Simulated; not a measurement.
# I8Te8, a composed functional: a self-consistent calculation at fixed positions

Program: an electronic-structure code (development build), plane waves with its own PAW datasets. The cell matches entry 2000148 of the Crystallography Open Database, at 1.038 times its volume per atom.

## Input

Lengths are in Å, energies in eV and positions fractional. Keys for the starting density, mixing and convergence are left out.

```yaml
crystal:
  lattice:
    - [8.12051062, 0.0, 0.0]
    - [-0.01407245, 10.07545699, 0.0]
    - [-2.00883675, -1.83048114, 7.62428982]
  atoms:
    - { symbol: I, position: [0.6905, 0.0676, 0.7003] }
    - { symbol: I, position: [0.3095, 0.9324, 0.2997] }
    - { symbol: I, position: [0.8434, 0.1715, 0.3023] }
    - { symbol: I, position: [0.1566, 0.8285, 0.6977] }
    - { symbol: I, position: [0.319, 0.5664, 0.2882] }
    - { symbol: I, position: [0.681, 0.4336, 0.7118] }
    - { symbol: I, position: [0.1826, 0.4613, 0.7129] }
    - { symbol: I, position: [0.8174, 0.5387, 0.2871] }
    - { symbol: Te, position: [0.0046, 0.1931, 0.0043] }
    - { symbol: Te, position: [0.9954, 0.8069, 0.9957] }
    - { symbol: Te, position: [0.3147, 0.2884, 0.2727] }
    - { symbol: Te, position: [0.6853, 0.7116, 0.7273] }
    - { symbol: Te, position: [0.4776, 0.1999, 0.0008] }
    - { symbol: Te, position: [0.5224, 0.8001, 0.9992] }
    - { symbol: Te, position: [0.1848, 0.1898, 0.731] }
    - { symbol: Te, position: [0.8152, 0.8102, 0.269] }
kpoints:
  mp_grid: { grid: [3, 2, 3], shift: [0.5, 0.5, 0.5] }
magnetization:
  spin_polarized: false
scf:
  occupations: { method: fermi_dirac }
  lower_state_search: "off"
hamiltonian:
  pseudopotentials: { kind: paw }
  xc: { exchange: slater, correlation: lyp }
basis:
  ecutwfc: 420
```

## Result

- Free energy: -112437.8214 eV per cell, -7027.3638 eV per atom (its zero depends on the PAW datasets)
- Energy extrapolated to zero smearing: -112437.8159 eV per cell
- Valence electrons: 264
- k-points at the start of the run: 9
- Spin: not polarised

Electrons near each atom are the smooth valence density's integral over a sphere (radii in Å: I 1.40, Te 1.40). The spheres may overlap, only waves up to 11 Å⁻¹ are summed, and the values aren't ionic charges.

| Atom | Electrons |
|---|---|
| I 1 | 14.98 |
| I 2 | 14.98 |
| I 3 | 14.98 |
| I 4 | 14.98 |
| I 5 | 14.99 |
| I 6 | 14.99 |
| I 7 | 14.99 |
| I 8 | 14.99 |
| Te 9 | 13.94 |
| Te 10 | 13.94 |
| Te 11 | 13.96 |
| Te 12 | 13.96 |
| Te 13 | 13.97 |
| Te 14 | 13.97 |
| Te 15 | 13.97 |
| Te 16 | 13.97 |

Long-wave Fourier components of the smooth valence density, as its integral over the cell times exp(-iG·r), in electrons:

| h k l | d, Å | Re | Im |
|---|---|---|---|
| 0 1 0 | 9.797 | 7.58 | 0.00 |
| 1 0 0 | 7.852 | 5.94 | 0.00 |
| 0 0 1 | 7.624 | 16.4 | 0.00 |
| 0 1 -1 | 6.840 | 14.9 | 0.00 |
| 1 0 -1 | 6.337 | 1.39 | 0.00 |
| 1 -1 0 | 6.317 | 20.2 | 0.00 |
| 1 1 0 | 5.953 | -9.41 | 0.00 |
| 1 1 -1 | 5.712 | -9.29 | 0.00 |
| 0 1 1 | 5.434 | 20.9 | 0.00 |
| 1 -1 -1 | 5.001 | 9.28 | 0.00 |
| 0 2 0 | 4.899 | -34.4 | 0.00 |
| 1 0 1 | 4.883 | -3.77 | 0.00 |
| 1 -1 1 | 4.739 | 10.4 | 0.00 |
| 0 2 -1 | 4.644 | -37.7 | 0.00 |

This state isn't known to be the ground state.
